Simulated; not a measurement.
# V2H6, a composed functional: a self-consistent calculation at fixed positions

Program: an electronic-structure code (development build), plane waves with its own PAW datasets. The cell is a known structure type with other elements put in, then strained and with its atoms displaced. It was generated, and needn't be a real material.

## Input

Lengths are in Å, energies in eV and positions fractional. Keys for the starting density, mixing and convergence are left out.

```yaml
crystal:
  lattice:
    - [2.19066, 3.859375, -0.004532]
    - [-2.175956, 3.850885, -0.013149]
    - [0.002719, -2.579114, 3.903726]
  atoms:
    - { symbol: V, position: [0.974943, 0.971447, 0.944762] }
    - { symbol: V, position: [0.523402, 0.468569, 0.492025] }
    - { symbol: H, position: [0.9027, 0.622725, 0.768021] }
    - { symbol: H, position: [0.201345, 0.915084, 0.74308] }
    - { symbol: H, position: [0.637971, 0.194014, 0.753678] }
    - { symbol: H, position: [0.193833, 0.304004, 0.24769] }
    - { symbol: H, position: [0.735756, 0.128062, 0.231385] }
    - { symbol: H, position: [0.326782, 0.802635, 0.273668] }
kpoints:
  mp_grid: { grid: [5, 5, 5], shift: [0.0, 0.5, 0.0] }
magnetization:
  spin_polarized: false
scf:
  occupations: { method: fermi_dirac }
  lower_state_search: "off"
hamiltonian:
  pseudopotentials: { kind: paw }
  xc: { exchange: { b88: 0.66, pbe: 0.34 }, correlation: lyp }
basis:
  ecutwfc: 420
```

## Result

- Free energy: -5925.1902 eV per cell, -740.6488 eV per atom (its zero depends on the PAW datasets)
- Energy extrapolated to zero smearing: -5925.0833 eV per cell
- Valence electrons: 32
- k-points at the start of the run: 63
- Spin: not polarised

Electrons near each atom are the smooth valence density's integral over a sphere (radii in Å: V 1.40, H 0.66). The spheres may overlap, only waves up to 11 Å⁻¹ are summed, and the values aren't ionic charges.

| Atom | Electrons |
|---|---|
| V 1 | 12.85 |
| V 2 | 12.25 |
| H 3 | 0.83 |
| H 4 | 0.76 |
| H 5 | 0.84 |
| H 6 | 0.75 |
| H 7 | 0.78 |
| H 8 | 0.72 |

Long-wave Fourier components of the smooth valence density, as its integral over the cell times exp(-iG·r), in electrons:

| h k l | d, Å | Re | Im |
|---|---|---|---|
| 0 0 1 | 3.898 | -0.47 | 2.80 |
| 1 1 -1 | 3.666 | 0.15 | 0.18 |
| 1 0 0 | 3.620 | 0.22 | 2.46 |
| 0 1 0 | 3.602 | 1.01 | -0.53 |
| 1 1 0 | 3.212 | 17.2 | 3.63 |
| 0 1 -1 | 3.191 | 17.7 | -0.22 |
| 1 0 -1 | 3.188 | 17.9 | -3.58 |
| 1 1 -2 | 2.334 | 12.5 | -2.87 |
| 1 0 1 | 2.320 | 11.8 | 3.23 |
| 0 1 1 | 2.309 | 11.5 | 4.78 |
| 2 1 -1 | 2.219 | 11.0 | 0.21 |
| 1 2 -1 | 2.211 | 11.1 | 2.01 |
| 1 -1 0 | 2.183 | 10.9 | -2.82 |
| 0 1 -2 | 1.996 | -1.07 | -3.01 |

This state isn't known to be the ground state.
